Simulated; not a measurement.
# NbSr2ZnO6, r2SCAN: a self-consistent calculation at fixed positions

Program: an electronic-structure code (development build), plane waves with its own PAW datasets. The cell is a known structure type with other elements put in, then strained and with its atoms displaced. It was generated, and needn't be a real material.

## Input

Lengths are in Å, energies in eV and positions fractional. Keys for the starting density, mixing and convergence are left out.

```yaml
crystal:
  lattice:
    - [-0.015964, 4.072829, 3.958248]
    - [3.96857, -0.102478, 4.044762]
    - [3.830158, 4.02093, 0.035934]
  atoms:
    - { symbol: Nb, position: [0.01294, 0.99984, 0.996221] }
    - { symbol: Sr, position: [0.237775, 0.258929, 0.250578] }
    - { symbol: Sr, position: [0.756088, 0.754282, 0.766336] }
    - { symbol: Zn, position: [0.50075, 0.520258, 0.477888] }
    - { symbol: O, position: [0.771912, 0.232096, 0.229832] }
    - { symbol: O, position: [0.216203, 0.775082, 0.242727] }
    - { symbol: O, position: [0.225702, 0.758557, 0.796487] }
    - { symbol: O, position: [0.786655, 0.229138, 0.777172] }
    - { symbol: O, position: [0.234656, 0.235178, 0.763757] }
    - { symbol: O, position: [0.779546, 0.759047, 0.240385] }
kpoints:
  mp_grid: { grid: [4, 4, 4], shift: [0.0, 0.0, 0.5] }
magnetization:
  spin_polarized: false
scf:
  occupations: { method: gaussian, width: 0.0198 }
  lower_state_search: "off"
hamiltonian:
  pseudopotentials: { kind: paw }
  xc: r2scan
basis:
  ecutwfc: 500
```

## Result

- Free energy: -18418.6718 eV per cell, -1841.8672 eV per atom (its zero depends on the PAW datasets)
- Energy extrapolated to zero smearing: -18418.6705 eV per cell
- Valence electrons: 81
- k-points at the start of the run: 32
- Spin: not polarised

Electrons near each atom are the smooth valence density's integral over a sphere (radii in Å: Nb 1.40, Sr 1.40, Zn 1.40, O 0.95). The spheres may overlap, only waves up to 11 Å⁻¹ are summed, and the values aren't ionic charges.

| Atom | Electrons |
|---|---|
| Nb 1 | 13.91 |
| Sr 2 | 7.98 |
| Sr 3 | 7.99 |
| Zn 4 | 11.29 |
| O 5 | 5.80 |
| O 6 | 5.82 |
| O 7 | 5.88 |
| O 8 | 5.80 |
| O 9 | 5.81 |
| O 10 | 5.78 |

Long-wave Fourier components of the smooth valence density, as its integral over the cell times exp(-iG·r), in electrons:

| h k l | d, Å | Re | Im |
|---|---|---|---|
| 0 1 0 | 4.739 | 2.63 | 1.29 |
| 1 0 0 | 4.602 | 5.62 | -0.75 |
| 1 1 1 | 4.581 | 3.23 | -0.80 |
| 0 0 1 | 4.522 | 4.28 | -1.46 |
| 1 0 1 | 4.096 | 16.8 | 0.52 |
| 1 1 0 | 3.982 | 16.3 | -1.24 |
| 0 1 1 | 3.904 | 16.7 | 1.26 |
| 1 -1 0 | 2.881 | 15.2 | 0.61 |
| 0 1 -1 | 2.872 | 14.4 | -1.94 |
| 2 1 1 | 2.838 | 15.2 | -0.20 |
| 1 2 1 | 2.831 | 14.5 | -2.87 |
| 1 1 2 | 2.773 | 14.7 | 1.73 |
| 1 0 -1 | 2.746 | 14.3 | -1.21 |
| 1 -1 1 | 2.495 | -4.46 | -2.07 |

This state isn't known to be the ground state.
